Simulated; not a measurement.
# YPd2Si2, PBE: a self-consistent calculation at fixed positions

Program: an electronic-structure code (development build), plane waves with its own PAW datasets. The cell is strained, with displaced atoms. It was generated, and needn't be a real material.

## Input

Lengths are in Å, energies in eV and positions fractional. Keys for the starting density, mixing and convergence are left out.

```yaml
crystal:
  lattice:
    - [-0.010833, 4.055954, 0.047949]
    - [4.144582, -0.010833, -0.003916]
    - [2.071546, 1.965359, -4.953083]
  atoms:
    - { symbol: "Y", position: [0.037042, 0.019597, 0.018896] }
    - { symbol: Pd, position: [0.765997, 0.217987, 0.52322] }
    - { symbol: Pd, position: [0.219846, 0.79077, 0.500115] }
    - { symbol: Si, position: [0.445347, 0.40626, 0.225407] }
    - { symbol: Si, position: [0.639203, 0.669777, 0.752826] }
kpoints:
  mp_grid: { grid: [5, 5, 4], shift: [0.0, 0.0, 0.0] }
magnetization:
  spin_polarized: false
scf:
  occupations: { method: fermi_dirac }
  lower_state_search: "off"
hamiltonian:
  pseudopotentials: { kind: paw }
  xc: pbe
basis:
  ecutwfc: 420
```

## Result

- Free energy: -19069.7372 eV per cell, -3813.9474 eV per atom (its zero depends on the PAW datasets)
- Energy extrapolated to zero smearing: -19069.6989 eV per cell
- Valence electrons: 55
- k-points at the start of the run: 51
- Spin: not polarised

Electrons near each atom are the smooth valence density's integral over a sphere (radii in Å: Y 1.40, Pd 1.40, Si 1.40). The spheres may overlap, only waves up to 11 Å⁻¹ are summed, and the values aren't ionic charges.

| Atom | Electrons |
|---|---|
| Y 1 | 8.87 |
| Pd 2 | 17.74 |
| Pd 3 | 17.68 |
| Si 4 | 3.67 |
| Si 5 | 4.12 |

Long-wave Fourier components of the smooth valence density, as its integral over the cell times exp(-iG·r), in electrons:

| h k l | d, Å | Re | Im |
|---|---|---|---|
| 0 0 1 | 4.974 | -21.8 | 1.30 |
| 0 1 1 | 3.828 | -0.67 | -0.67 |
| 0 1 0 | 3.823 | 10.4 | -0.39 |
| 1 0 0 | 3.786 | 7.47 | -0.57 |
| 1 0 1 | 3.725 | -1.95 | -1.64 |
| 1 -1 0 | 2.906 | -14.2 | -2.13 |
| 1 1 1 | 2.891 | -16.4 | -1.90 |
| 1 0 -1 | 2.597 | 3.43 | -0.88 |
| 0 1 2 | 2.591 | 6.37 | -1.90 |
| 0 1 -1 | 2.587 | -0.96 | -0.57 |
| 1 0 2 | 2.538 | 10.2 | -2.59 |
| 1 -1 -1 | 2.529 | 23.3 | 2.76 |
| 1 1 0 | 2.516 | 23.7 | -1.12 |
| 1 -1 1 | 2.490 | 21.5 | -0.95 |

This state isn't known to be the ground state.
